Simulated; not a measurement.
# NaF, PBE0: a self-consistent calculation at fixed positions

Program: an electronic-structure code (development build), plane waves with its own PAW datasets. The cell is a known structure type with other elements put in, at an estimated volume. It was generated, and needn't be a real material.

## Input

Lengths are in Å, energies in eV and positions fractional. Keys for the starting density, mixing and convergence are left out.

```yaml
crystal:
  lattice:
    - [0.0, 2.57953, 2.57953]
    - [2.57953, 0.0, 2.57953]
    - [2.57953, 2.57953, 0.0]
  atoms:
    - { symbol: Na, position: [0.0, 0.0, 0.0] }
    - { symbol: F, position: [0.5, 0.5, 0.5] }
kpoints:
  mp_grid: { grid: [4, 4, 4], shift: [0, 0, 0] }
magnetization:
  spin_polarized: false
scf:
  occupations: { method: fermi_dirac }
hamiltonian:
  pseudopotentials: { kind: paw }
  xc: pbe0
basis:
  ecutwfc: 420
```

## Result

The hybrid ran on the mesh above. Its free energy and density were then corrected to a 6×6×6 mesh, by adding the change that a PBE run showed between the two meshes.

- Free energy: -2297.3883 eV per cell, -1148.6942 eV per atom (its zero depends on the PAW datasets)
- Valence electrons: 16
- k-points at the start of the run: 8
- Spin: not polarised

Electrons near each atom are the smooth valence density's integral over a sphere (radii in Å: Na 1.40, F 0.96). The spheres may overlap, only waves up to 11 Å⁻¹ are summed, and the values aren't ionic charges.

| Atom | Electrons |
|---|---|
| Na 1 | 8.16 |
| F 2 | 6.70 |

Long-wave Fourier components of the smooth valence density, as its integral over the cell times exp(-iG·r), in electrons:

| h k l | d, Å | Re | Im |
|---|---|---|---|
| 0 0 1 | 2.979 | 1.07 | 0.00 |
| 0 1 0 | 2.979 | 1.07 | 0.00 |
| 1 0 0 | 2.979 | 1.07 | 0.00 |
| 1 1 1 | 2.979 | 1.07 | 0.00 |
| 0 1 1 | 2.579 | 11.3 | 0.00 |
| 1 0 1 | 2.579 | 11.3 | 0.00 |
| 1 1 0 | 2.579 | 11.3 | 0.00 |
| 0 1 -1 | 1.824 | 8.50 | 0.00 |
| 1 0 -1 | 1.824 | 8.50 | 0.00 |
| 1 1 2 | 1.824 | 8.50 | 0.00 |
| 1 2 1 | 1.824 | 8.50 | 0.00 |
| 1 -1 0 | 1.824 | 8.50 | 0.00 |
| 2 1 1 | 1.824 | 8.50 | 0.00 |
| 0 1 2 | 1.556 | 1.41 | 0.00 |

This state isn't known to be the ground state.
